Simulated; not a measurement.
# MgTl, PBE: a self-consistent calculation at fixed positions

Program: an electronic-structure code (development build), plane waves with its own PAW datasets. The cell matches entry 9008823 of the Crystallography Open Database, at 1.007 times its volume per atom.

## Input

Lengths are in Å, energies in eV and positions fractional. Keys for the starting density, mixing and convergence are left out.

```yaml
crystal:
  lattice:
    - [3.636295, 0.0, 0.0]
    - [0.0, 3.636295, 0.0]
    - [0.0, 0.0, 3.636295]
  atoms:
    - { symbol: Mg, position: [0.0, 0.0, 0.0] }
    - { symbol: Tl, position: [0.5, 0.5, 0.5] }
kpoints:
  mp_grid: { grid: [5, 5, 5], shift: [0.0, 0.0, 0.0] }
magnetization:
  spin_polarized: false
scf:
  occupations: { method: fermi_dirac }
  lower_state_search: "off"
hamiltonian:
  pseudopotentials: { kind: paw }
  xc: pbe
basis:
  ecutwfc: 420
```

## Result

- Free energy: -13368.0166 eV per cell, -6684.0083 eV per atom (its zero depends on the PAW datasets)
- Energy extrapolated to zero smearing: -13368.0096 eV per cell
- Valence electrons: 23
- k-points at the start of the run: 10
- Spin: not polarised

Electrons near each atom are the smooth valence density's integral over a sphere (radii in Å: Mg 1.40, Tl 1.40). The spheres may overlap, only waves up to 11 Å⁻¹ are summed, and the values aren't ionic charges.

| Atom | Electrons |
|---|---|
| Mg 1 | 8.80 |
| Tl 2 | 11.39 |

Long-wave Fourier components of the smooth valence density, as its integral over the cell times exp(-iG·r), in electrons:

| h k l | d, Å | Re | Im |
|---|---|---|---|
| 0 0 1 | 3.636 | -0.67 | 0.00 |
| 0 1 0 | 3.636 | -0.67 | 0.00 |
| 1 0 0 | 3.636 | -0.67 | 0.00 |
| 0 1 1 | 2.571 | 12.2 | 0.00 |
| 0 1 -1 | 2.571 | 12.2 | 0.00 |
| 1 0 1 | 2.571 | 12.2 | 0.00 |
| 1 0 -1 | 2.571 | 12.2 | 0.00 |
| 1 1 0 | 2.571 | 12.2 | 0.00 |
| 1 -1 0 | 2.571 | 12.2 | 0.00 |
| 1 1 1 | 2.099 | 1.80 | 0.00 |
| 1 1 -1 | 2.099 | 1.80 | 0.00 |
| 1 -1 1 | 2.099 | 1.80 | 0.00 |
| 1 -1 -1 | 2.099 | 1.80 | 0.00 |
| 0 0 2 | 1.818 | 8.52 | 0.00 |

This state isn't known to be the ground state.
